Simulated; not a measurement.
# Si2Rh3Y, r2SCAN with spin-orbit coupling: a self-consistent calculation at fixed positions

Program: an electronic-structure code (development build), plane waves with its own PAW datasets. The cell is a known structure type with other elements put in, at an estimated volume. It was generated, and needn't be a real material.

## Input

Lengths are in Å, energies in eV and positions fractional. Keys for the starting density, mixing and convergence are left out.

```yaml
crystal:
  lattice:
    - [2.799067, 4.848121, 0.0]
    - [-2.799067, 4.848121, 0.0]
    - [0.0, 0.0, 3.372705]
  atoms:
    - { symbol: Si, position: [0.3333, 0.3334, 0.0] }
    - { symbol: Si, position: [0.6666, 0.6667, 0.0] }
    - { symbol: Rh, position: [0.5, 0.5, 0.5] }
    - { symbol: Rh, position: [0.5, 0.0, 0.5] }
    - { symbol: Rh, position: [0.0, 0.5, 0.5] }
    - { symbol: "Y", position: [0.0, 0.0, 0.0] }
kpoints:
  mp_grid: { grid: [4, 4, 5], shift: [0.0, 0.0, 0.0] }
magnetization:
  noncollinear: true
  spin_orbit: true
scf:
  occupations: { method: fermi_dirac }
hamiltonian:
  pseudopotentials: { kind: paw_fr }
  xc: r2scan
basis:
  ecutwfc: 500
```

## Result

- Free energy: -24363.9960 eV per cell, -4060.6660 eV per atom (its zero depends on the PAW datasets)
- Energy extrapolated to zero smearing: -24363.9630 eV per cell
- Valence electrons: 70
- k-points at the start of the run: 21
- Spin: spinor wavefunctions, with every site's spin moment under 0.01 μB

Electrons near each atom are the smooth valence density's integral over a sphere (radii in Å: Si 1.40, Rh 1.40, Y 1.40). The spheres may overlap, only waves up to 11 Å⁻¹ are summed, and the values aren't ionic charges.

| Atom | Electrons |
|---|---|
| Si 1 | 4.31 |
| Si 2 | 4.31 |
| Rh 3 | 16.78 |
| Rh 4 | 16.78 |
| Rh 5 | 16.78 |
| Y 6 | 8.77 |

Long-wave Fourier components of the smooth valence density, as its integral over the cell times exp(-iG·r), in electrons:

| h k l | d, Å | Re | Im |
|---|---|---|---|
| 0 1 0 | 4.848 | -8.72 | 0.00 |
| 1 0 0 | 4.848 | -8.72 | 0.00 |
| 1 1 0 | 4.848 | -8.72 | 0.00 |
| 0 0 1 | 3.373 | -26.5 | 0.00 |
| 1 -1 0 | 2.799 | -3.78 | 0.00 |
| 1 2 0 | 2.799 | -3.78 | 0.00 |
| 2 1 0 | 2.799 | -3.78 | 0.00 |
| 0 1 1 | 2.769 | 13.9 | 0.00 |
| 0 1 -1 | 2.769 | 13.9 | 0.00 |
| 1 0 1 | 2.769 | 13.9 | 0.00 |
| 1 0 -1 | 2.769 | 13.9 | 0.00 |
| 1 1 1 | 2.769 | 13.9 | 0.00 |
| 1 1 -1 | 2.769 | 13.9 | 0.00 |
| 0 2 0 | 2.424 | 29.4 | 0.00 |

This state isn't known to be the ground state.
